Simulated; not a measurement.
# Au2Sn2Gd2, a composed functional: a self-consistent calculation at fixed positions

Program: an electronic-structure code (development build), plane waves with its own PAW datasets. The cell is a known structure type with other elements put in, then strained and with its atoms displaced. It was generated, and needn't be a real material.

## Input

Lengths are in Å, energies in eV and positions fractional. Keys for the starting density, mixing and convergence are left out.

```yaml
crystal:
  lattice:
    - [-2.313434, 3.647608, 3.979424]
    - [4.646456, -0.031288, 0.039914]
    - [2.264107, 3.608744, -3.972507]
  atoms:
    - { symbol: Au, position: [0.91104, 0.628288, 0.548343] }
    - { symbol: Au, position: [0.505032, 0.704674, 0.089872] }
    - { symbol: Sn, position: [0.311849, 0.941927, 0.300261] }
    - { symbol: Sn, position: [0.756786, 0.021793, 0.726413] }
    - { symbol: Gd, position: [0.316202, 0.311123, 0.682503] }
    - { symbol: Gd, position: [0.904506, 0.366039, 0.098447] }
kpoints:
  mp_grid: { grid: [4, 5, 4], shift: [0.5, 0.0, 0.0] }
magnetization:
  spin_polarized: false
scf:
  occupations: { method: fermi_dirac }
  lower_state_search: "off"
hamiltonian:
  pseudopotentials: { kind: paw }
  xc: { exchange: { rpbe: 0.53, pbe: 0.47 }, correlation: pbe }
basis:
  ecutwfc: 420
```

## Result

- Free energy: -57036.2747 eV per cell, -9506.0458 eV per atom (its zero depends on the PAW datasets)
- Energy extrapolated to zero smearing: -57035.4196 eV per cell
- Valence electrons: 102
- k-points at the start of the run: 40
- Spin: not polarised

Electrons near each atom are the smooth valence density's integral over a sphere (radii in Å: Au 1.40, Sn 1.40, Gd 1.40). The spheres may overlap, only waves up to 11 Å⁻¹ are summed, and the values aren't ionic charges.

| Atom | Electrons |
|---|---|
| Au 1 | 18.06 |
| Au 2 | 18.03 |
| Sn 3 | 12.48 |
| Sn 4 | 12.64 |
| Gd 5 | 15.91 |
| Gd 6 | 15.90 |

Long-wave Fourier components of the smooth valence density, as its integral over the cell times exp(-iG·r), in electrons:

| h k l | d, Å | Re | Im |
|---|---|---|---|
| 1 0 0 | 5.377 | -0.11 | 4.75 |
| 0 0 1 | 5.366 | -1.09 | 1.54 |
| 0 1 0 | 4.047 | -8.06 | 4.78 |
| 1 0 -1 | 3.995 | -5.87 | 0.91 |
| 1 -1 -1 | 3.986 | -3.40 | 7.04 |
| 1 -1 0 | 3.937 | -5.87 | 4.92 |
| 0 1 1 | 3.889 | 10.9 | -1.38 |
| 1 0 1 | 3.628 | -16.6 | 9.26 |
| 0 1 -1 | 2.823 | -13.6 | -2.13 |
| 1 1 0 | 2.808 | -14.9 | -10.8 |
| 2 -1 -1 | 2.785 | -21.0 | -0.26 |
| 1 -1 -2 | 2.765 | -15.8 | -3.04 |
| 1 -1 1 | 2.716 | -7.37 | 36.9 |
| 2 -1 0 | 2.700 | -23.5 | -25.4 |

This state isn't known to be the ground state.
